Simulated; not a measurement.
# YbAg2In, r2SCAN: a self-consistent calculation at fixed positions

Program: an electronic-structure code (development build), plane waves with its own PAW datasets. The cell is disordered. It was generated, and needn't be a real material.

## Input

Lengths are in Å, energies in eV and positions fractional. Keys for the starting density, mixing and convergence are left out.

```yaml
crystal:
  lattice:
    - [4.504808, -0.356803, -0.293076]
    - [-0.303964, 4.973354, -0.90319]
    - [-0.030893, 0.765437, 3.678901]
  atoms:
    - { symbol: Yb, position: [0.556857, 0.320452, 0.348012] }
    - { symbol: Ag, position: [0.995154, 0.956459, 0.243355] }
    - { symbol: Ag, position: [0.524652, 0.797507, 0.780669] }
    - { symbol: In, position: [0.044302, 0.454336, 0.892291] }
kpoints:
  mp_grid: { grid: [4, 4, 5], shift: [0.0, 0.5, 0.0] }
magnetization:
  spin_polarized: false
scf:
  occupations: { method: fermi_dirac }
  lower_state_search: standard
hamiltonian:
  pseudopotentials: { kind: paw }
  xc: r2scan
basis:
  ecutwfc: 500
```

## Result

- Free energy: -34625.5570 eV per cell, -8656.3893 eV per atom (its zero depends on the PAW datasets)
- Energy extrapolated to zero smearing: -34625.4971 eV per cell
- Valence electrons: 75
- k-points at the start of the run: 40
- Spin: not polarised

Electrons near each atom are the smooth valence density's integral over a sphere (radii in Å: Yb 1.40, Ag 1.40, In 1.40). The spheres may overlap, only waves up to 11 Å⁻¹ are summed, and the values aren't ionic charges.

| Atom | Electrons |
|---|---|
| Yb 1 | 22.15 |
| Ag 2 | 18.11 |
| Ag 3 | 18.15 |
| In 4 | 11.66 |

Long-wave Fourier components of the smooth valence density, as its integral over the cell times exp(-iG·r), in electrons:

| h k l | d, Å | Re | Im |
|---|---|---|---|
| 0 1 0 | 5.023 | 1.62 | -1.53 |
| 1 0 0 | 4.476 | -8.75 | 7.08 |
| 0 0 1 | 3.743 | -0.23 | -9.65 |
| 1 -1 0 | 3.568 | 5.93 | -2.68 |
| 1 1 0 | 3.154 | 11.1 | 3.79 |
| 0 1 1 | 3.023 | -19.7 | 1.99 |
| 1 0 -1 | 3.000 | 8.22 | 3.24 |
| 0 1 -1 | 2.980 | 18.8 | 16.6 |
| 1 0 1 | 2.758 | 16.1 | -11.4 |
| 1 -1 -1 | 2.691 | 23.7 | 31.2 |
| 0 2 0 | 2.512 | -3.64 | 26.5 |
| 1 -1 1 | 2.487 | -31.6 | -3.31 |
| 1 1 -1 | 2.474 | -32.2 | 19.5 |
| 1 1 1 | 2.354 | 9.22 | -33.1 |

This state isn't known to be the ground state.
